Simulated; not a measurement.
# Ca2In4P4, a composed functional: a self-consistent calculation at fixed positions

Program: an electronic-structure code (development build), plane waves with its own PAW datasets. The cell matches entry 2017323 of the Crystallography Open Database, at 1.020 times its volume per atom.

## Input

Lengths are in Å, energies in eV and positions fractional. Keys for the starting density, mixing and convergence are left out.

```yaml
crystal:
  lattice:
    - [2.024009, 3.505682, 0.0]
    - [-2.024009, 3.505682, 0.0]
    - [0.0, 0.0, 17.520608]
  atoms:
    - { symbol: Ca, position: [0.0, 0.0, 0.5] }
    - { symbol: Ca, position: [0.0, 0.0, 0.0] }
    - { symbol: In, position: [0.6667, 0.6666, 0.32934] }
    - { symbol: In, position: [0.3334, 0.3333, 0.82934] }
    - { symbol: In, position: [0.6667, 0.6666, 0.17066] }
    - { symbol: In, position: [0.3333, 0.3333, 0.67066] }
    - { symbol: P, position: [0.3333, 0.3334, 0.39679] }
    - { symbol: P, position: [0.6666, 0.6667, 0.89679] }
    - { symbol: P, position: [0.3333, 0.3334, 0.10321] }
    - { symbol: P, position: [0.6667, 0.6667, 0.60321] }
kpoints:
  mp_grid: { grid: [3, 3, 1], shift: [0, 0, 0] }
magnetization:
  spin_polarized: false
scf:
  occupations: { method: fermi_dirac }
hamiltonian:
  pseudopotentials: { kind: paw }
  xc: { preset: r2scan0, exx: 0.289 }
basis:
  ecutwfc: 500
```

## Result

The hybrid ran on the mesh above. Its free energy and density were then corrected to a 5×5×1 mesh, by adding the change that an r2SCAN run showed between the two meshes.

- Free energy: -29132.9145 eV per cell, -2913.2914 eV per atom (its zero depends on the PAW datasets)
- Valence electrons: 92
- k-points at the start of the run: 4
- Spin: not polarised

Electrons near each atom are the smooth valence density's integral over a sphere (radii in Å: Ca 1.40, In 1.40, P 1.39). The spheres may overlap, only waves up to 11 Å⁻¹ are summed, and the values aren't ionic charges.

| Atom | Electrons |
|---|---|
| Ca 1 | 8.39 |
| Ca 2 | 8.39 |
| In 3 | 11.47 |
| In 4 | 11.47 |
| In 5 | 11.47 |
| In 6 | 11.47 |
| P 7 | 4.60 |
| P 8 | 4.60 |
| P 9 | 4.60 |
| P 10 | 4.60 |

Long-wave Fourier components of the smooth valence density, as its integral over the cell times exp(-iG·r), in electrons:

| h k l | d, Å | Re | Im |
|---|---|---|---|
| 0 0 2 | 8.760 | -3.08 | 0.00 |
| 0 0 4 | 4.380 | -12.3 | 0.00 |
| 0 1 0 | 3.506 | -9.67 | 0.00 |
| 1 0 0 | 3.506 | -9.66 | 0.00 |
| 1 1 0 | 3.506 | -9.66 | 0.00 |
| 0 1 1 | 3.438 | 20.6 | 0.01 |
| 0 1 -1 | 3.438 | -20.6 | -0.01 |
| 1 0 1 | 3.438 | 20.6 | 0.00 |
| 1 0 -1 | 3.438 | -20.6 | 0.01 |
| 1 1 1 | 3.438 | -20.6 | 0.00 |
| 1 1 -1 | 3.438 | 20.6 | 0.01 |
| 0 1 2 | 3.255 | 19.5 | 0.00 |
| 0 1 -2 | 3.255 | 19.5 | 0.00 |
| 1 0 2 | 3.255 | 19.5 | -0.01 |

This state isn't known to be the ground state.
